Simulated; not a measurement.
# Na2Se, PBE: a self-consistent calculation at fixed positions

Program: an electronic-structure code (development build), plane waves with its own PAW datasets. The cell is a crystal's, with a point defect. It was generated, and needn't be a real material.

## Input

Lengths are in Å, energies in eV and positions fractional. Keys for the starting density, mixing and convergence are left out.

```yaml
crystal:
  lattice:
    - [-0.01468, 3.474895, 3.344033]
    - [3.399061, 0.018845, 3.310507]
    - [3.404005, 3.446314, 0.013901]
  atoms:
    - { symbol: Na, position: [0.23422, 0.247449, 0.2672] }
    - { symbol: Se, position: [0.767971, 0.748263, 0.788328] }
    - { symbol: Na, position: [0.024505, 0.973719, 0.014605] }
kpoints:
  mp_grid: { grid: [5, 5, 5], shift: [0.0, 0.0, 0.0] }
magnetization:
  spin_polarized: false
scf:
  occupations: { method: fermi_dirac }
  lower_state_search: "off"
hamiltonian:
  pseudopotentials: { kind: paw }
  xc: pbe
basis:
  ecutwfc: 420
```

## Result

- Free energy: -8444.4086 eV per cell, -2814.8029 eV per atom (its zero depends on the PAW datasets)
- Energy extrapolated to zero smearing: -8444.4086 eV per cell
- Valence electrons: 34
- k-points at the start of the run: 63
- Spin: not polarised

Electrons near each atom are the smooth valence density's integral over a sphere (radii in Å: Na 1.40, Se 1.40). The spheres may overlap, only waves up to 11 Å⁻¹ are summed, and the values aren't ionic charges.

| Atom | Electrons |
|---|---|
| Na 1 | 8.18 |
| Se 2 | 14.99 |
| Na 3 | 8.34 |

Long-wave Fourier components of the smooth valence density, as its integral over the cell times exp(-iG·r), in electrons:

| h k l | d, Å | Re | Im |
|---|---|---|---|
| 1 0 0 | 3.947 | 9.36 | 4.36 |
| 1 1 1 | 3.924 | 2.87 | -5.34 |
| 0 0 1 | 3.902 | 9.48 | 4.49 |
| 0 1 0 | 3.894 | 7.13 | 6.66 |
| 1 0 1 | 3.451 | -11.3 | 2.48 |
| 0 1 1 | 3.409 | -11.4 | 3.84 |
| 1 1 0 | 3.320 | -11.5 | 0.47 |
| 1 -1 0 | 2.429 | 20.9 | -2.53 |
| 1 1 2 | 2.422 | 19.6 | -6.71 |
| 2 1 1 | 2.409 | 20.0 | -4.78 |
| 1 0 -1 | 2.385 | 20.8 | 2.02 |
| 0 1 -1 | 2.376 | 20.5 | 4.51 |
| 1 2 1 | 2.372 | 20.4 | -2.30 |
| 2 0 1 | 2.082 | 0.95 | -3.79 |

This state isn't known to be the ground state.
